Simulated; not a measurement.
# ZnI2, r2SCAN: a self-consistent calculation at fixed positions

Program: an electronic-structure code (development build), plane waves with its own PAW datasets. The cell is a known structure type with other elements put in, then strained and with its atoms displaced. It was generated, and needn't be a real material.

## Input

Lengths are in Å, energies in eV and positions fractional. Keys for the starting density, mixing and convergence are left out.

```yaml
crystal:
  lattice:
    - [4.163285, 0.007265, -0.025258]
    - [-2.075351, 3.581544, 0.038867]
    - [-0.044422, -2.34186, 6.694012]
  atoms:
    - { symbol: Zn, position: [0.016768, 0.953122, 0.002584] }
    - { symbol: I, position: [0.257569, 0.50639, 0.782209] }
    - { symbol: I, position: [0.768004, 0.481309, 0.240659] }
kpoints:
  mp_grid: { grid: [5, 5, 3], shift: [0.5, 0.0, 0.5] }
magnetization:
  spin_polarized: false
scf:
  occupations: { method: gaussian, width: 0.0452 }
  lower_state_search: "off"
hamiltonian:
  pseudopotentials: { kind: paw }
  xc: r2scan
basis:
  ecutwfc: 500
```

## Result

- Free energy: -18383.3920 eV per cell, -6127.7973 eV per atom (its zero depends on the PAW datasets)
- Energy extrapolated to zero smearing: -18383.3920 eV per cell
- Valence electrons: 46
- k-points at the start of the run: 38
- Spin: not polarised

Electrons near each atom are the smooth valence density's integral over a sphere (radii in Å: Zn 1.40, I 1.40). The spheres may overlap, only waves up to 11 Å⁻¹ are summed, and the values aren't ionic charges.

| Atom | Electrons |
|---|---|
| Zn 1 | 10.98 |
| I 2 | 15.12 |
| I 3 | 15.12 |

Long-wave Fourier components of the smooth valence density, as the integral over the cell of the density times exp(-iG·r), in electrons:

| h k l | d, Å | Re | Im |
|---|---|---|---|
| 0 0 1 | 6.711 | 14.8 | -0.49 |
| 1 -1 0 | 3.549 | 5.80 | -3.22 |
| 1 0 0 | 3.547 | 9.77 | -1.01 |
| 0 1 -1 | 3.521 | 7.42 | 2.62 |
| 1 0 -1 | 3.398 | -13.2 | -0.61 |
| 0 1 0 | 3.393 | -13.7 | 1.75 |
| 1 -1 1 | 3.366 | -13.7 | 0.60 |
| 0 0 2 | 3.355 | -12.2 | 2.76 |
| 1 -1 -1 | 2.950 | 27.0 | -4.04 |
| 1 0 1 | 2.927 | 27.7 | -3.98 |
| 0 1 -2 | 2.900 | 26.8 | 6.15 |
| 0 1 1 | 2.697 | 3.71 | 2.31 |
| 1 0 -2 | 2.690 | 2.49 | -0.92 |
| 1 -1 2 | 2.658 | 4.43 | -2.58 |

This state isn't known to be the ground state.
